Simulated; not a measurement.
# Co2Sb2, LDA +U: a self-consistent calculation at fixed positions

Program: an electronic-structure code (development build), plane waves with its own PAW datasets. The cell is a known structure type with other elements put in, at an estimated volume. It was generated, and needn't be a real material.

## Input

Lengths are in Å, energies in eV and positions fractional. Keys for the starting density, mixing and convergence are left out.

```yaml
crystal:
  lattice:
    - [2.67602799, 2.67602799, 0.0]
    - [-2.67602799, 2.67602799, 0.0]
    - [0.0, 0.0, 5.35205598]
  atoms:
    - { symbol: Co, position: [0.0, 0.0, 0.0], spin: 4.0 }
    - { symbol: Co, position: [0.5, 0.5, 0.5], spin: -4.0 }
    - { symbol: Sb, position: [0.0, 0.0, 0.5] }
    - { symbol: Sb, position: [0.5, 0.5, 0.0] }
kpoints:
  mp_grid: { grid: [5, 5, 4], shift: [0.5, 0.5, 0.0] }
magnetization:
  spin_polarized: true
scf:
  occupations: { method: gaussian, width: 0.0253 }
hamiltonian:
  pseudopotentials: { kind: paw }
  xc: lda
  hubbard:
    projectors: all-electron-ortho-atomic
    sites: [{ species: Co, l: d, u_eff: 3.53 }]
basis:
  ecutwfc: 420
```

## Result

- Free energy: -22791.5908 eV per cell, -5697.8977 eV per atom (its zero depends on the PAW datasets)
- Energy extrapolated to zero smearing: -22791.5907 eV per cell
- Valence electrons: 64
- k-points at the start of the run: 18
- Spin: collinear
- Total spin moment of the cell: about 0.0 μB

Electrons near each atom are the smooth valence density's integral over a sphere (radii in Å: Co 1.39, Sb 1.40). The spheres may overlap, only waves up to 11 Å⁻¹ are summed, and the values aren't ionic charges. The spin moments are the program's own, from other spheres that don't overlap.

| Atom | Electrons | Spin moment, μB |
|---|---|---|
| Co 1 | 16.60 | 1.35 |
| Co 2 | 16.60 | -1.35 |
| Sb 3 | 13.18 | 0.05 |
| Sb 4 | 13.18 | -0.05 |

Long-wave Fourier components of the smooth valence density, as the integral over the cell of the density times exp(-iG·r), in electrons:

| h k l | d, Å | Re | Im |
|---|---|---|---|
| 0 1 1 | 3.090 | 7.50 | 0.00 |
| 0 1 -1 | 3.090 | 7.50 | 0.00 |
| 1 0 1 | 3.090 | 7.50 | 0.00 |
| 1 0 -1 | 3.090 | 7.50 | 0.00 |
| 0 0 2 | 2.676 | 39.6 | 0.00 |
| 1 1 0 | 2.676 | 39.6 | 0.00 |
| 1 -1 0 | 2.676 | 39.6 | 0.00 |
| 0 2 0 | 1.892 | 29.2 | 0.00 |
| 1 1 2 | 1.892 | 29.2 | 0.00 |
| 1 1 -2 | 1.892 | 29.2 | 0.00 |
| 1 -1 2 | 1.892 | 29.2 | 0.00 |
| 1 -1 -2 | 1.892 | 29.2 | 0.00 |
| 2 0 0 | 1.892 | 29.2 | 0.00 |
| 0 1 3 | 1.614 | 6.76 | 0.00 |

This state isn't known to be the ground state.
